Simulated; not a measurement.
# Dy4Ge4Al2, a composed functional: a self-consistent calculation at fixed positions

Program: an electronic-structure code (development build), plane waves with its own PAW datasets. The cell is a slab in vacuum. It was generated, and needn't be a real material.

## Input

Lengths are in Å, energies in eV and positions fractional. Keys for the starting density, mixing and convergence are left out.

```yaml
crystal:
  lattice:
    - [6.9103, 0.0, 0.0]
    - [0.036332, -6.818524, 0.0]
    - [0.0, 0.0, 11.273935]
  atoms:
    - { symbol: Dy, position: [0.670695, 0.158259, 0.086974] }
    - { symbol: Dy, position: [0.172468, 0.317048, 0.093786] }
    - { symbol: Dy, position: [0.317109, 0.829454, 0.09503] }
    - { symbol: Dy, position: [0.839135, 0.663778, 0.085059] }
    - { symbol: Ge, position: [0.09894, 0.628535, 0.275304] }
    - { symbol: Ge, position: [0.616597, 0.867427, 0.270793] }
    - { symbol: Ge, position: [0.880227, 0.35328, 0.278524] }
    - { symbol: Ge, position: [0.34068, 0.148358, 0.273758] }
    - { symbol: Al, position: [0.016906, 0.002863, 0.266397] }
    - { symbol: Al, position: [0.510986, 0.496206, 0.274178] }
kpoints:
  mp_grid: { grid: [3, 3, 1], shift: [0.0, 0.5, 0.0] }
magnetization:
  spin_polarized: false
scf:
  occupations: { method: fermi_dirac }
  lower_state_search: standard
hamiltonian:
  pseudopotentials: { kind: paw }
  xc: { exchange: r2scan, correlation: pbe }
basis:
  ecutwfc: 500
```

## Result

- Free energy: -60734.4844 eV per cell, -6073.4484 eV per atom (its zero depends on the PAW datasets)
- Energy extrapolated to zero smearing: -60733.8821 eV per cell
- Valence electrons: 142
- k-points at the start of the run: 5
- Spin: not polarised

Electrons near each atom are the smooth valence density's integral over a sphere (radii in Å: Dy 1.40, Ge 1.40, Al 1.40). The spheres may overlap, only waves up to 11 Å⁻¹ are summed, and the values aren't ionic charges.

| Atom | Electrons |
|---|---|
| Dy 1 | 17.83 |
| Dy 2 | 17.95 |
| Dy 3 | 17.86 |
| Dy 4 | 17.85 |
| Ge 5 | 13.05 |
| Ge 6 | 12.95 |
| Ge 7 | 13.06 |
| Ge 8 | 13.10 |
| Al 9 | 2.07 |
| Al 10 | 1.86 |

Long-wave Fourier components of the smooth valence density, as the integral over the cell of the density times exp(-iG·r), in electrons:

| h k l | d, Å | Re | Im |
|---|---|---|---|
| 0 0 1 | 11.274 | 55.4 | -100 |
| 1 0 0 | 6.910 | 5.40 | -2.32 |
| 0 1 0 | 6.819 | 1.48 | -2.16 |
| 1 0 1 | 5.892 | -2.16 | -4.18 |
| 1 0 -1 | 5.892 | 3.79 | 3.96 |
| 0 1 1 | 5.834 | 0.04 | -0.42 |
| 0 1 -1 | 5.834 | 3.89 | 1.27 |
| 0 0 2 | 5.637 | -22.3 | -46.2 |
| 1 1 0 | 4.867 | -36.0 | -1.82 |
| 1 -1 0 | 4.841 | -31.3 | -1.39 |
| 1 1 1 | 4.468 | -11.7 | 29.5 |
| 1 1 -1 | 4.468 | -6.68 | -26.8 |
| 1 -1 1 | 4.448 | -9.00 | 22.2 |
| 1 -1 -1 | 4.448 | -9.05 | -25.4 |

This state isn't known to be the ground state. Spin polarisation was switched off, and a magnetic state may lie much lower.
